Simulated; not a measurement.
# P4Pd4Sr2Pb2Li7, PBE: a self-consistent calculation at fixed positions

Program: an electronic-structure code (development build), plane waves with its own PAW datasets. The cell is a stack of two films. It was generated, and needn't be a real material.

## Input

Lengths are in Å, energies in eV and positions fractional. Keys for the starting density, mixing and convergence are left out.

```yaml
crystal:
  lattice:
    - [4.490277, 0.052247, -0.015787]
    - [-2.190425, 4.7475, 0.00924]
    - [-0.059793, 0.004868, 16.846815]
  atoms:
    - { symbol: P, position: [0.728894, 0.598445, 0.222708] }
    - { symbol: P, position: [0.91109, 0.924952, 0.459163] }
    - { symbol: P, position: [0.421173, 0.925661, 0.029479] }
    - { symbol: P, position: [0.566795, 0.208856, 0.272057] }
    - { symbol: Pd, position: [0.363891, 0.847855, 0.170757] }
    - { symbol: Pd, position: [0.52903, 0.165919, 0.425333] }
    - { symbol: Pd, position: [0.753795, 0.679336, 0.064897] }
    - { symbol: Pd, position: [0.946729, 0.981388, 0.295235] }
    - { symbol: Sr, position: [0.07208, 0.275356, 0.121992] }
    - { symbol: Sr, position: [0.263047, 0.586885, 0.369138] }
    - { symbol: Pb, position: [0.47347, 0.845437, 0.709489] }
    - { symbol: Pb, position: [0.890842, 0.539735, 0.945549] }
    - { symbol: Li, position: [0.567362, 0.886152, 0.559678] }
    - { symbol: Li, position: [0.865269, 0.528778, 0.636801] }
    - { symbol: Li, position: [0.556172, 0.904679, 0.870526] }
    - { symbol: Li, position: [0.851265, 0.478302, 0.787099] }
    - { symbol: Li, position: [0.187999, 0.163816, 0.740638] }
    - { symbol: Li, position: [0.213124, 0.234614, 0.911142] }
    - { symbol: Li, position: [0.181293, 0.105964, 0.591794] }
kpoints:
  mp_grid: { grid: [5, 4, 1], shift: [0.5, 0.0, 0.0] }
magnetization:
  spin_polarized: false
scf:
  occupations: { method: fermi_dirac }
  lower_state_search: "off"
hamiltonian:
  pseudopotentials: { kind: paw }
  xc: pbe
basis:
  ecutwfc: 420
```

## Result

- Free energy: -63254.6421 eV per cell, -3329.1917 eV per atom (its zero depends on the PAW datasets)
- Energy extrapolated to zero smearing: -63254.5300 eV per cell
- Valence electrons: 161
- k-points at the start of the run: 11
- Spin: not polarised

Electrons near each atom are the smooth valence density's integral over a sphere (radii in Å: P 1.39, Pd 1.40, Sr 1.40, Pb 1.40, Li 1.40). The spheres may overlap, only waves up to 11 Å⁻¹ are summed, and the values aren't ionic charges.

| Atom | Electrons |
|---|---|
| P 1 | 5.07 |
| P 2 | 4.42 |
| P 3 | 4.52 |
| P 4 | 4.96 |
| Pd 5 | 17.45 |
| Pd 6 | 17.27 |
| Pd 7 | 17.61 |
| Pd 8 | 17.52 |
| Sr 9 | 8.17 |
| Sr 10 | 8.12 |
| Pb 11 | 12.17 |
| Pb 12 | 12.34 |
| Li 13 | 2.99 |
| Li 14 | 2.53 |
| Li 15 | 2.63 |
| Li 16 | 2.64 |
| Li 17 | 2.71 |
| Li 18 | 2.64 |
| Li 19 | 2.67 |

Long-wave Fourier components of the smooth valence density, as its integral over the cell times exp(-iG·r), in electrons:

| h k l | d, Å | Re | Im |
|---|---|---|---|
| 0 0 1 | 16.846 | 11.9 | -41.0 |
| 0 0 2 | 8.423 | -5.24 | -2.61 |
| 0 0 3 | 5.615 | 11.9 | -20.2 |
| 0 1 0 | 4.773 | 20.0 | 21.9 |
| 0 1 1 | 4.593 | -19.6 | 7.05 |
| 0 1 -1 | 4.591 | -24.0 | 35.3 |
| 0 0 4 | 4.212 | -5.30 | 14.2 |
| 0 1 2 | 4.154 | 4.09 | -7.50 |
| 0 1 -2 | 4.151 | -41.6 | -6.18 |
| 1 0 0 | 4.099 | -8.69 | 9.51 |
| 1 -1 0 | 4.027 | -8.71 | -6.67 |
| 1 0 -1 | 3.989 | 13.7 | 13.3 |
| 1 0 1 | 3.977 | 12.4 | 4.82 |
| 1 -1 -1 | 3.922 | 5.72 | 4.83 |

This state isn't known to be the ground state.
